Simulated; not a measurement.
# Tl2F6NaRe, PBE: a self-consistent calculation at fixed positions

Program: an electronic-structure code (development build), plane waves with its own PAW datasets. The cell is a known structure type with other elements put in, then strained and with its atoms displaced. It was generated, and needn't be a real material.

## Input

Lengths are in Å, energies in eV and positions fractional. Keys for the starting density, mixing and convergence are left out.

```yaml
crystal:
  lattice:
    - [0.008386, 4.383924, 4.384634]
    - [4.409983, -0.001663, 4.394684]
    - [4.410577, 4.394567, -0.002257]
  atoms:
    - { symbol: Tl, position: [0.260823, 0.271995, 0.225261] }
    - { symbol: Tl, position: [0.760326, 0.753356, 0.751691] }
    - { symbol: F, position: [0.754805, 0.235142, 0.226979] }
    - { symbol: F, position: [0.221295, 0.779708, 0.220753] }
    - { symbol: F, position: [0.222281, 0.788111, 0.772182] }
    - { symbol: F, position: [0.725591, 0.237664, 0.753418] }
    - { symbol: F, position: [0.233683, 0.237074, 0.755758] }
    - { symbol: F, position: [0.738904, 0.754145, 0.238487] }
    - { symbol: Na, position: [0.494306, 0.487067, 0.512058] }
    - { symbol: Re, position: [0.021135, 0.98034, 0.985909] }
kpoints:
  mp_grid: { grid: [4, 4, 4], shift: [0.0, 0.0, 0.0] }
magnetization:
  spin_polarized: false
scf:
  occupations: { method: fermi_dirac, width: 0.014 }
  lower_state_search: "off"
hamiltonian:
  pseudopotentials: { kind: paw }
  xc: pbe
basis:
  ecutwfc: 420
```

## Result

- Free energy: -40093.3689 eV per cell, -4009.3369 eV per atom (its zero depends on the PAW datasets)
- Energy extrapolated to zero smearing: -40093.3562 eV per cell
- Valence electrons: 92
- k-points at the start of the run: 36
- Spin: not polarised

Electrons near each atom are the smooth valence density's integral over a sphere (radii in Å: Tl 1.40, F 0.96, Na 1.40, Re 1.40). The spheres may overlap, only waves up to 11 Å⁻¹ are summed, and the values aren't ionic charges.

| Atom | Electrons |
|---|---|
| Tl 1 | 11.09 |
| Tl 2 | 11.08 |
| F 3 | 6.66 |
| F 4 | 6.74 |
| F 5 | 6.82 |
| F 6 | 6.66 |
| F 7 | 6.69 |
| F 8 | 6.66 |
| Na 9 | 8.46 |
| Re 10 | 14.02 |

Long-wave Fourier components of the smooth valence density, as its integral over the cell times exp(-iG·r), in electrons:

| h k l | d, Å | Re | Im |
|---|---|---|---|
| 0 0 1 | 5.081 | 9.40 | 1.80 |
| 0 1 0 | 5.080 | 7.20 | 0.51 |
| 1 1 1 | 5.077 | 6.06 | 0.65 |
| 1 0 0 | 5.064 | 5.45 | -1.45 |
| 0 1 1 | 4.406 | 13.0 | 4.25 |
| 1 1 0 | 4.391 | 12.4 | 3.44 |
| 1 0 1 | 4.390 | 12.8 | -1.75 |
| 1 1 2 | 3.113 | 19.3 | -0.22 |
| 1 2 1 | 3.113 | 18.7 | 0.86 |
| 0 1 -1 | 3.109 | 18.3 | -0.26 |
| 1 0 -1 | 3.107 | 18.3 | -3.65 |
| 1 -1 0 | 3.107 | 18.9 | -5.63 |
| 2 1 1 | 3.100 | 19.0 | -7.49 |
| 1 2 2 | 2.657 | -4.17 | 2.06 |

This state isn't known to be the ground state.
